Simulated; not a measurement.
# Ba2Ti2O6, r2SCAN +U: a self-consistent calculation at fixed positions

Program: an electronic-structure code (development build), plane waves with its own PAW datasets. The cell matches entry 9014273 of the Crystallography Open Database, at 0.990 times its volume per atom.

## Input

Lengths are in Å, energies in eV and positions fractional. Keys for the starting density, mixing and convergence are left out.

```yaml
crystal:
  lattice:
    - [3.97257358, 0.0, 0.0]
    - [0.0, 7.94514716, 0.0]
    - [0.0, 0.0, 4.01243884]
  atoms:
    - { symbol: Ba, position: [0.0, 0.0, 0.0] }
    - { symbol: Ba, position: [0.0, 0.5, 0.0] }
    - { symbol: Ti, position: [0.5, 0.25, 0.265] }
    - { symbol: Ti, position: [0.5, 0.75, 0.265] }
    - { symbol: O, position: [0.5, 0.25, 0.977] }
    - { symbol: O, position: [0.5, 0.75, 0.977] }
    - { symbol: O, position: [0.5, 0.0, 0.236] }
    - { symbol: O, position: [0.5, 0.5, 0.236] }
    - { symbol: O, position: [0.0, 0.25, 0.236] }
    - { symbol: O, position: [0.0, 0.75, 0.236] }
kpoints:
  mp_grid: { grid: [5, 3, 5], shift: [0.5, 0.5, 0.5] }
magnetization:
  spin_polarized: true
scf:
  occupations: { method: fermi_dirac, width: 0.0706 }
hamiltonian:
  pseudopotentials: { kind: paw }
  xc: r2scan
  hubbard:
    projectors: all-electron-ortho-atomic
    sites:
      - { species: Ti, l: d, u_eff: 2.22 }
      - { species: O, l: p, u_eff: 4.64 }
basis:
  ecutwfc: 500
```

## Result

- Free energy: -20315.8041 eV per cell, -2031.5804 eV per atom (its zero depends on the PAW datasets)
- Energy extrapolated to zero smearing: -20315.8041 eV per cell
- Valence electrons: 80
- k-points at the start of the run: 18
- Spin: collinear, with every site's spin moment under 0.01 μB

Electrons near each atom are the smooth valence density's integral over a sphere (radii in Å: Ba 1.40, Ti 1.40, O 0.95). The spheres may overlap, only waves up to 11 Å⁻¹ are summed, and the values aren't ionic charges.

| Atom | Electrons |
|---|---|
| Ba 1 | 7.96 |
| Ba 2 | 7.96 |
| Ti 3 | 15.42 |
| Ti 4 | 15.42 |
| O 5 | 7.42 |
| O 6 | 7.42 |
| O 7 | 6.00 |
| O 8 | 6.00 |
| O 9 | 6.00 |
| O 10 | 6.00 |

Long-wave Fourier components of the smooth valence density, as its integral over the cell times exp(-iG·r), in electrons:

| h k l | d, Å | Re | Im |
|---|---|---|---|
| 0 0 1 | 4.012 | 21.0 | -37.0 |
| 0 2 0 | 3.973 | -16.9 | 0.00 |
| 1 0 0 | 3.973 | -16.9 | 0.00 |
| 0 2 1 | 2.823 | -0.88 | 12.8 |
| 0 2 -1 | 2.823 | -0.88 | -12.8 |
| 1 0 1 | 2.823 | -0.88 | 12.8 |
| 1 0 -1 | 2.823 | -0.88 | -12.8 |
| 1 2 0 | 2.809 | 10.9 | 0.00 |
| 1 -2 0 | 2.809 | 10.9 | 0.00 |
| 1 2 1 | 2.301 | 8.35 | 4.43 |
| 1 2 -1 | 2.301 | 8.35 | -4.43 |
| 1 -2 1 | 2.301 | 8.35 | 4.43 |
| 1 -2 -1 | 2.301 | 8.35 | -4.43 |
| 0 0 2 | 2.006 | -13.8 | 1.94 |

This state isn't known to be the ground state.
